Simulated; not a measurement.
# Ni2Y2In4, r2SCAN: a self-consistent calculation at fixed positions

Program: an electronic-structure code (development build), plane waves with its own PAW datasets. The cell is strained, with displaced atoms. It was generated, and needn't be a real material.

## Input

Lengths are in Å, energies in eV and positions fractional. Keys for the starting density, mixing and convergence are left out.

```yaml
crystal:
  lattice:
    - [4.353113, 0.033607, -0.008902]
    - [2.135981, -5.256923, 0.009345]
    - [0.015059, 0.01933, -7.382276]
  atoms:
    - { symbol: Ni, position: [0.813795, 0.39244, 0.778407] }
    - { symbol: Ni, position: [0.169363, 0.594058, 0.261445] }
    - { symbol: "Y", position: [0.088342, 0.904956, 0.770441] }
    - { symbol: "Y", position: [0.881781, 0.147299, 0.246684] }
    - { symbol: In, position: [0.406692, 0.246063, 0.928944] }
    - { symbol: In, position: [0.683497, 0.729365, 0.439207] }
    - { symbol: In, position: [0.622278, 0.699294, 0.07124] }
    - { symbol: In, position: [0.371262, 0.347125, 0.539158] }
kpoints:
  mp_grid: { grid: [5, 4, 3], shift: [0.5, 0.0, 0.5] }
magnetization:
  spin_polarized: false
scf:
  occupations: { method: fermi_dirac }
  lower_state_search: "off"
hamiltonian:
  pseudopotentials: { kind: paw }
  xc: r2scan
basis:
  ecutwfc: 500
```

## Result

- Free energy: -41860.1102 eV per cell, -5232.5138 eV per atom (its zero depends on the PAW datasets)
- Energy extrapolated to zero smearing: -41860.0548 eV per cell
- Valence electrons: 110
- k-points at the start of the run: 31
- Spin: not polarised

Electrons near each atom are the smooth valence density's integral over a sphere (radii in Å: Ni 1.38, Y 1.40, In 1.40). The spheres may overlap, only waves up to 11 Å⁻¹ are summed, and the values aren't ionic charges.

| Atom | Electrons |
|---|---|
| Ni 1 | 17.69 |
| Ni 2 | 17.81 |
| Y 3 | 8.86 |
| Y 4 | 8.83 |
| In 5 | 11.70 |
| In 6 | 11.66 |
| In 7 | 11.68 |
| In 8 | 11.63 |

Long-wave Fourier components of the smooth valence density, as its integral over the cell times exp(-iG·r), in electrons:

| h k l | d, Å | Re | Im |
|---|---|---|---|
| 0 0 1 | 7.382 | 2.13 | -1.84 |
| 0 1 0 | 5.273 | -25.1 | -1.80 |
| 0 1 -1 | 4.301 | -18.6 | -6.74 |
| 0 1 1 | 4.280 | 25.9 | -0.53 |
| 1 0 0 | 4.045 | -0.45 | 4.90 |
| 1 1 0 | 4.002 | -0.19 | 3.11 |
| 0 0 2 | 3.691 | -16.0 | 10.7 |
| 1 0 1 | 3.556 | -11.4 | 1.45 |
| 1 0 -1 | 3.539 | 7.92 | 4.21 |
| 1 1 1 | 3.521 | 19.3 | -3.69 |
| 1 1 -1 | 3.516 | -14.9 | -12.8 |
| 0 1 -2 | 3.031 | 3.63 | 2.53 |
| 0 1 2 | 3.017 | 12.5 | 0.52 |
| 1 -1 0 | 2.756 | 1.82 | -1.57 |

This state isn't known to be the ground state.
